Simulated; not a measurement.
# Pb2Ni3Se2, a composed functional: a self-consistent calculation at fixed positions

Program: an electronic-structure code (development build), plane waves with its own PAW datasets. The cell is a known structure type with other elements put in, then strained and with its atoms displaced. It was generated, and needn't be a real material.

## Input

Lengths are in Å, energies in eV and positions fractional. Keys for the starting density, mixing and convergence are left out.

```yaml
crystal:
  lattice:
    - [2.717981, -1.616665, -4.569489]
    - [-0.043712, 3.181625, -4.577972]
    - [2.974553, 1.714323, 4.692079]
  atoms:
    - { symbol: Pb, position: [0.986892, 0.023404, 0.990765] }
    - { symbol: Pb, position: [0.513883, 0.500666, 0.499676] }
    - { symbol: Ni, position: [0.499795, 0.993674, 0.501241] }
    - { symbol: Ni, position: [0.021226, 0.504166, 0.53627] }
    - { symbol: Ni, position: [0.989053, 0.992024, 0.507393] }
    - { symbol: Se, position: [0.278693, 0.294866, 0.833198] }
    - { symbol: Se, position: [0.705301, 0.737347, 0.15195] }
kpoints:
  mp_grid: { grid: [2, 2, 2], shift: [0, 0, 0] }
magnetization:
  spin_polarized: false
scf:
  occupations: { method: fermi_dirac, width: 0.104 }
hamiltonian:
  pseudopotentials: { kind: paw }
  xc:
    exchange: pbe
    correlation: pbe
    exx: { coeff: 0.231, omega: 0.123 }
basis:
  ecutwfc: 420
```

## Result

The hybrid ran on the mesh above. Its free energy and density were then corrected to a 4×4×4 mesh, by adding the change that a PBE run showed between the two meshes.

- Free energy: -52275.5872 eV per cell, -7467.9410 eV per atom (its zero depends on the PAW datasets)
- Valence electrons: 114
- k-points at the start of the run: 8
- Spin: not polarised

Electrons near each atom are the smooth valence density's integral over a sphere (radii in Å: Pb 1.40, Ni 1.38, Se 1.40). The spheres may overlap, only waves up to 11 Å⁻¹ are summed, and the values aren't ionic charges.

| Atom | Electrons |
|---|---|
| Pb 1 | 11.92 |
| Pb 2 | 11.99 |
| Ni 3 | 17.89 |
| Ni 4 | 18.01 |
| Ni 5 | 17.90 |
| Se 6 | 15.45 |
| Se 7 | 15.21 |

Long-wave Fourier components of the smooth valence density, as its integral over the cell times exp(-iG·r), in electrons:

| h k l | d, Å | Re | Im |
|---|---|---|---|
| 0 0 1 | 4.757 | -33.0 | 5.76 |
| 1 1 -1 | 4.609 | 11.8 | -0.65 |
| 0 1 0 | 4.543 | 10.9 | 0.87 |
| 1 0 0 | 4.526 | 9.59 | 0.39 |
| 0 1 -1 | 4.010 | -19.9 | 2.34 |
| 1 0 -1 | 4.006 | -20.0 | -3.78 |
| 1 1 0 | 3.951 | -19.4 | 3.32 |
| 1 1 -2 | 2.905 | 16.8 | -6.19 |
| 0 1 1 | 2.850 | 15.6 | -5.31 |
| 1 0 1 | 2.843 | 16.0 | 6.16 |
| 1 2 -1 | 2.787 | 20.7 | -8.83 |
| 2 1 -1 | 2.778 | 21.3 | -7.08 |
| 1 -1 0 | 2.768 | 20.7 | 6.29 |
| 1 0 -2 | 2.468 | -3.55 | 6.69 |

This state isn't known to be the ground state.
